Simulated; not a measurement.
# Ba2Si2C2, r2SCAN: a self-consistent calculation at fixed positions

Program: an electronic-structure code (development build), plane waves with its own PAW datasets. The cell is a known structure type with other elements put in, at an estimated volume. It was generated, and needn't be a real material.

## Input

Lengths are in Å, energies in eV and positions fractional. Keys for the starting density, mixing and convergence are left out.

```yaml
crystal:
  lattice:
    - [2.127722, 3.68532, 0.0]
    - [-2.127722, 3.68532, 0.0]
    - [0.0, 0.0, 9.39263]
  atoms:
    - { symbol: Ba, position: [0.0, 0.0, 0.0] }
    - { symbol: Ba, position: [0.0, 0.0, 0.5] }
    - { symbol: Si, position: [0.3333, 0.3334, 0.25] }
    - { symbol: Si, position: [0.6666, 0.6667, 0.75] }
    - { symbol: C, position: [0.3333, 0.3334, 0.75] }
    - { symbol: C, position: [0.6666, 0.6667, 0.25] }
kpoints:
  mp_grid: { grid: [5, 5, 2], shift: [0.0, 0.0, 0.5] }
magnetization:
  spin_polarized: false
scf:
  occupations: { method: fermi_dirac }
  lower_state_search: "off"
hamiltonian:
  pseudopotentials: { kind: paw }
  xc: r2scan
basis:
  ecutwfc: 500
```

## Result

- Free energy: -13705.6720 eV per cell, -2284.2787 eV per atom (its zero depends on the PAW datasets)
- Energy extrapolated to zero smearing: -13705.6350 eV per cell
- Valence electrons: 36
- k-points at the start of the run: 9
- Spin: not polarised

Electrons near each atom are the smooth valence density's integral over a sphere (radii in Å: Ba 1.40, Si 1.40, C 1.06). The spheres may overlap, only waves up to 11 Å⁻¹ are summed, and the values aren't ionic charges.

| Atom | Electrons |
|---|---|
| Ba 1 | 7.37 |
| Ba 2 | 7.37 |
| Si 3 | 2.96 |
| Si 4 | 2.96 |
| C 5 | 3.23 |
| C 6 | 3.23 |

Long-wave Fourier components of the smooth valence density, as its integral over the cell times exp(-iG·r), in electrons:

| h k l | d, Å | Re | Im |
|---|---|---|---|
| 0 0 2 | 4.696 | 1.01 | 0.00 |
| 1 0 0 | 3.685 | 4.77 | 0.00 |
| 0 1 0 | 3.685 | 4.77 | 0.00 |
| 1 1 0 | 3.685 | 4.78 | 0.00 |
| 1 0 1 | 3.431 | 2.10 | 0.00 |
| 1 0 -1 | 3.431 | -2.10 | 0.00 |
| 0 1 1 | 3.431 | 2.10 | 0.00 |
| 0 1 -1 | 3.431 | -2.10 | 0.00 |
| 1 1 1 | 3.431 | -2.10 | 0.00 |
| 1 1 -1 | 3.431 | 2.10 | 0.00 |
| 0 1 2 | 2.899 | 9.50 | 0.00 |
| 0 1 -2 | 2.899 | 9.50 | 0.00 |
| 1 0 2 | 2.899 | 9.50 | 0.00 |
| 1 0 -2 | 2.899 | 9.50 | 0.00 |

This state isn't known to be the ground state.
